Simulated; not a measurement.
# KSmS2, PBE: a self-consistent calculation at fixed positions

Program: an electronic-structure code (development build), plane waves with its own PAW datasets. The cell is a known structure type with other elements put in, then strained and with its atoms displaced. It was generated, and needn't be a real material.

## Input

Lengths are in Å, energies in eV and positions fractional. Keys for the starting density, mixing and convergence are left out.

```yaml
crystal:
  lattice:
    - [4.129845, -0.014355, 0.061858]
    - [-2.077354, 3.634006, -0.091575]
    - [-1.960587, 1.093313, 7.316947]
  atoms:
    - { symbol: K, position: [0.998009, 0.004581, 0.995346] }
    - { symbol: Sm, position: [0.485104, 0.4789, 0.524563] }
    - { symbol: S, position: [0.244165, 0.734438, 0.710847] }
    - { symbol: S, position: [0.806536, 0.282057, 0.293877] }
kpoints:
  mp_grid: { grid: [5, 5, 3], shift: [0.5, 0.5, 0.5] }
magnetization:
  spin_polarized: false
scf:
  occupations: { method: fermi_dirac }
  lower_state_search: "off"
hamiltonian:
  pseudopotentials: { kind: paw }
  xc: pbe
basis:
  ecutwfc: 420
```

## Result

- Free energy: -11588.8657 eV per cell, -2897.2164 eV per atom (its zero depends on the PAW datasets)
- Energy extrapolated to zero smearing: -11588.4684 eV per cell
- Valence electrons: 37
- k-points at the start of the run: 38
- Spin: not polarised

Electrons near each atom are the smooth valence density's integral over a sphere (radii in Å: K 1.40, Sm 1.40, S 1.32). The spheres may overlap, only waves up to 11 Å⁻¹ are summed, and the values aren't ionic charges.

| Atom | Electrons |
|---|---|
| K 1 | 7.85 |
| Sm 2 | 13.66 |
| S 3 | 5.41 |
| S 4 | 5.28 |

Long-wave Fourier components of the smooth valence density, as its integral over the cell times exp(-iG·r), in electrons:

| h k l | d, Å | Re | Im |
|---|---|---|---|
| 0 0 1 | 7.363 | -8.74 | 2.37 |
| 0 0 2 | 3.681 | 9.41 | -2.60 |
| 0 1 0 | 3.596 | -5.20 | -1.43 |
| 1 0 0 | 3.537 | -2.76 | -1.11 |
| 1 -1 -1 | 3.527 | -2.58 | -1.20 |
| 1 -1 0 | 3.464 | 8.80 | 0.60 |
| 0 1 1 | 3.411 | 9.31 | 0.20 |
| 1 0 -1 | 3.395 | 8.51 | 3.23 |
| 0 1 -1 | 3.078 | 19.3 | 2.02 |
| 1 0 1 | 3.015 | 18.5 | -1.17 |
| 1 -1 -2 | 2.958 | 17.8 | 1.80 |
| 1 -1 1 | 2.849 | -1.80 | 1.72 |
| 1 0 -2 | 2.768 | -1.19 | -3.56 |
| 0 1 2 | 2.758 | -0.34 | 1.28 |

This state isn't known to be the ground state.
